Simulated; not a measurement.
# SbBa5Li, a composed functional: a self-consistent calculation at fixed positions

Program: an electronic-structure code (development build), plane waves with its own PAW datasets. The system is an isolated atom, molecule or cluster in a periodic box.

## Input

Lengths are in Å, energies in eV and positions fractional. Keys for the starting density, mixing and convergence are left out.

```yaml
crystal:
  lattice:
    - [15.864647, 0.0, 0.0]
    - [0.0, 15.864647, 0.0]
    - [0.0, 0.0, 15.864647]
  atoms:
    - { symbol: Sb, position: [0.5, 0.5, 0.5] }
    - { symbol: Ba, position: [0.64744431, 0.4148729, 0.635682081] }
    - { symbol: Ba, position: [0.64744431, 0.4148729, 0.364317919] }
    - { symbol: Ba, position: [0.352526198, 0.4148729, 0.635682081] }
    - { symbol: Ba, position: [0.499985254, 0.670279741, 0.635682081] }
    - { symbol: Ba, position: [0.352526198, 0.4148729, 0.364317919] }
    - { symbol: Li, position: [0.499970508, 0.3297458, 0.5] }
kpoints:
  mp_grid: { grid: [1, 1, 1], shift: [0.0, 0.0, 0.0] }
magnetization:
  spin_polarized: false
scf:
  occupations: { method: fermi_dirac }
  lower_state_search: "off"
hamiltonian:
  pseudopotentials: { kind: paw }
  xc: { exchange: pbe, correlation: lyp }
basis:
  ecutwfc: 420
```

## Result

- Free energy: -36405.6718 eV per cell, -5200.8103 eV per atom (its zero depends on the PAW datasets)
- Energy extrapolated to zero smearing: -36405.4319 eV per cell
- Valence electrons: 68
- k-points at the start of the run: 1
- Spin: not polarised

Electrons near each atom are the smooth valence density's integral over a sphere (radii in Å: Sb 1.40, Ba 1.40, Li 1.40). The spheres may overlap, only waves up to 11 Å⁻¹ are summed, and the values aren't ionic charges.

| Atom | Electrons |
|---|---|
| Sb 1 | 13.22 |
| Ba 2 | 7.30 |
| Ba 3 | 7.29 |
| Ba 4 | 7.30 |
| Ba 5 | 7.27 |
| Ba 6 | 7.29 |
| Li 7 | 2.55 |

Long-wave Fourier components of the smooth valence density, as its integral over the cell times exp(-iG·r), in electrons:

| h k l | d, Å | Re | Im |
|---|---|---|---|
| 0 0 1 | 15.865 | -49.0 | 7.16 |
| 0 1 0 | 15.865 | -53.3 | -13.6 |
| 1 0 0 | 15.865 | -50.1 | 0.00 |
| 0 1 1 | 11.218 | 33.1 | 6.21 |
| 0 1 -1 | 11.218 | 45.0 | 12.9 |
| 1 0 1 | 11.218 | 37.6 | -6.76 |
| 1 0 -1 | 11.218 | 37.6 | 6.77 |
| 1 1 0 | 11.218 | 38.9 | 5.80 |
| 1 -1 0 | 11.218 | 38.9 | -5.79 |
| 1 1 1 | 9.159 | -24.3 | -1.34 |
| 1 1 -1 | 9.159 | -35.5 | -7.67 |
| 1 -1 1 | 9.159 | -35.6 | 7.67 |
| 1 -1 -1 | 9.159 | -24.3 | 1.34 |
| 0 0 2 | 7.932 | 11.7 | -8.05 |

This state isn't known to be the ground state.
